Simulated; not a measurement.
# CsAgF3, r2SCAN: a self-consistent calculation at fixed positions

Program: an electronic-structure code (development build), plane waves with its own PAW datasets. The cell is a known structure type with other elements put in, at an estimated volume, with no exact symmetry. It was generated, and needn't be a real material.

## Input

Lengths are in Å, energies in eV and positions fractional. Keys for the starting density, mixing and convergence are left out.

```yaml
crystal:
  lattice:
    - [4.39212027, -0.07165619, 0.01499523]
    - [-0.07165619, 4.31239669, -0.09905652]
    - [0.01499523, -0.09905652, 4.3743094]
  atoms:
    - { symbol: Cs, position: [0.961857, 0.967126, 0.984881] }
    - { symbol: Ag, position: [0.536235, 0.46729, 0.475541] }
    - { symbol: F, position: [0.002963, 0.490921, 0.502968] }
    - { symbol: F, position: [0.521782, 0.98047, 0.483762] }
    - { symbol: F, position: [0.476441, 0.494985, 0.977735] }
kpoints:
  mp_grid: { grid: [4, 4, 4], shift: [0.0, 0.5, 0.0] }
magnetization:
  spin_polarized: false
scf:
  occupations: { method: fermi_dirac, width: 0.0449 }
  lower_state_search: "off"
hamiltonian:
  pseudopotentials: { kind: paw }
  xc: r2scan
basis:
  ecutwfc: 500
```

## Result

- Free energy: -15720.4584 eV per cell, -3144.0917 eV per atom (its zero depends on the PAW datasets)
- Energy extrapolated to zero smearing: -15720.4493 eV per cell
- Valence electrons: 49
- k-points at the start of the run: 32
- Spin: not polarised

Electrons near each atom are the smooth valence density's integral over a sphere (radii in Å: Cs 1.40, Ag 1.40, F 0.96). The spheres may overlap, only waves up to 11 Å⁻¹ are summed, and the values aren't ionic charges.

| Atom | Electrons |
|---|---|
| Cs 1 | 6.72 |
| Ag 2 | 18.00 |
| F 3 | 6.71 |
| F 4 | 6.70 |
| F 5 | 6.70 |

Long-wave Fourier components of the smooth valence density, as its integral over the cell times exp(-iG·r), in electrons:

| h k l | d, Å | Re | Im |
|---|---|---|---|
| 1 0 0 | 4.390 | -16.0 | 4.48 |
| 0 0 1 | 4.371 | -16.2 | -1.49 |
| 0 1 0 | 4.307 | -16.2 | -1.84 |
| 0 1 -1 | 3.140 | 10.5 | 1.95 |
| 1 -1 0 | 3.126 | 9.49 | -2.78 |
| 1 0 1 | 3.106 | 10.4 | -1.48 |
| 1 0 -1 | 3.089 | 9.22 | -5.68 |
| 1 1 0 | 3.026 | 9.75 | 1.88 |
| 0 1 1 | 3.001 | 9.30 | 3.34 |
| 1 -1 1 | 2.588 | 6.13 | 3.38 |
| 1 1 -1 | 2.521 | 5.78 | 2.48 |
| 1 -1 -1 | 2.499 | 7.20 | 3.77 |
| 1 1 1 | 2.456 | 5.16 | 1.53 |
| 2 0 0 | 2.195 | 22.3 | -3.77 |

This state isn't known to be the ground state.
